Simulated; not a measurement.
# C8K4Au4, a composed functional: a self-consistent calculation at fixed positions

Program: an electronic-structure code (development build), plane waves with its own PAW datasets. The cell is a slab in vacuum. It was generated, and needn't be a real material.

## Input

Lengths are in Å, energies in eV and positions fractional. Keys for the starting density, mixing and convergence are left out.

```yaml
crystal:
  lattice:
    - [4.989103, 0.0, 0.0]
    - [-0.012122, 7.736573, 0.0]
    - [0.0, 0.0, 25.12781423]
  atoms:
    - { symbol: C, position: [0.492344, 0.493656, 0.38752287] }
    - { symbol: C, position: [0.495259, 0.490189, 0.58432008] }
    - { symbol: C, position: [0.118059, 0.996857, 0.46265743] }
    - { symbol: C, position: [0.116017, 0.987953, 0.6607358] }
    - { symbol: C, position: [0.493994, 0.492471, 0.33827057] }
    - { symbol: C, position: [0.488474, 0.497158, 0.53705813] }
    - { symbol: C, position: [0.867893, 0.995356, 0.46107178] }
    - { symbol: C, position: [0.868844, 0.994484, 0.65916865] }
    - { symbol: K, position: [0.002858, 0.247299, 0.36328793] }
    - { symbol: K, position: [0.991606, 0.239742, 0.56089531] }
    - { symbol: K, position: [0.988124, 0.74398, 0.36177088] }
    - { symbol: K, position: [0.987913, 0.741457, 0.56000112] }
    - { symbol: Au, position: [0.488293, 0.99319, 0.46127528] }
    - { symbol: Au, position: [0.478509, 0.988233, 0.66172943] }
    - { symbol: Au, position: [0.501683, 0.492633, 0.46082587] }
    - { symbol: Au, position: [0.488095, 0.487492, 0.65887958] }
kpoints:
  mp_grid: { grid: [4, 3, 1], shift: [0.0, 0.0, 0.0] }
magnetization:
  spin_polarized: false
scf:
  occupations: { method: fermi_dirac, width: 0.0735 }
  lower_state_search: "off"
hamiltonian:
  pseudopotentials: { kind: paw }
  xc: { exchange: r2scan, correlation: pbe }
efield:
  axis: 3
  dipole_correction: true
basis:
  ecutwfc: 500
```

## Result

- Free energy: -60821.9681 eV per cell, -3801.3730 eV per atom (its zero depends on the PAW datasets)
- Energy extrapolated to zero smearing: -60821.9667 eV per cell
- Valence electrons: 144
- k-points at the start of the run: 7
- Spin: not polarised

Electrons near each atom are the smooth valence density's integral over a sphere (radii in Å: C 1.06, K 1.40, Au 1.40). The spheres may overlap, only waves up to 11 Å⁻¹ are summed, and the values aren't ionic charges.

| Atom | Electrons |
|---|---|
| C 1 | 4.58 |
| C 2 | 4.59 |
| C 3 | 4.53 |
| C 4 | 4.60 |
| C 5 | 4.17 |
| C 6 | 4.59 |
| C 7 | 4.47 |
| C 8 | 4.42 |
| K 9 | 7.80 |
| K 10 | 7.80 |
| K 11 | 7.80 |
| K 12 | 7.80 |
| Au 13 | 18.42 |
| Au 14 | 18.40 |
| Au 15 | 18.40 |
| Au 16 | 17.91 |

Long-wave Fourier components of the smooth valence density, as the integral over the cell of the density times exp(-iG·r), in electrons:

| h k l | d, Å | Re | Im |
|---|---|---|---|
| 0 0 1 | 25.128 | -109 | 17.7 |
| 0 0 2 | 12.564 | 34.4 | -12.1 |
| 0 0 3 | 8.376 | 20.6 | -14.7 |
| 0 1 0 | 7.737 | -0.11 | -0.17 |
| 0 1 1 | 7.394 | 0.34 | 8.72 |
| 0 1 -1 | 7.394 | 1.03 | -8.25 |
| 0 1 2 | 6.588 | -0.68 | -6.06 |
| 0 1 -2 | 6.588 | -1.27 | 5.52 |
| 0 0 4 | 6.282 | -22.0 | 38.3 |
| 0 1 3 | 5.683 | -1.17 | -7.13 |
| 0 1 -3 | 5.683 | -1.39 | 7.18 |
| 0 0 5 | 5.026 | -11.8 | -37.5 |
| 1 0 0 | 4.989 | -39.3 | -3.19 |
| 1 0 1 | 4.894 | 31.0 | -16.3 |

This state isn't known to be the ground state.
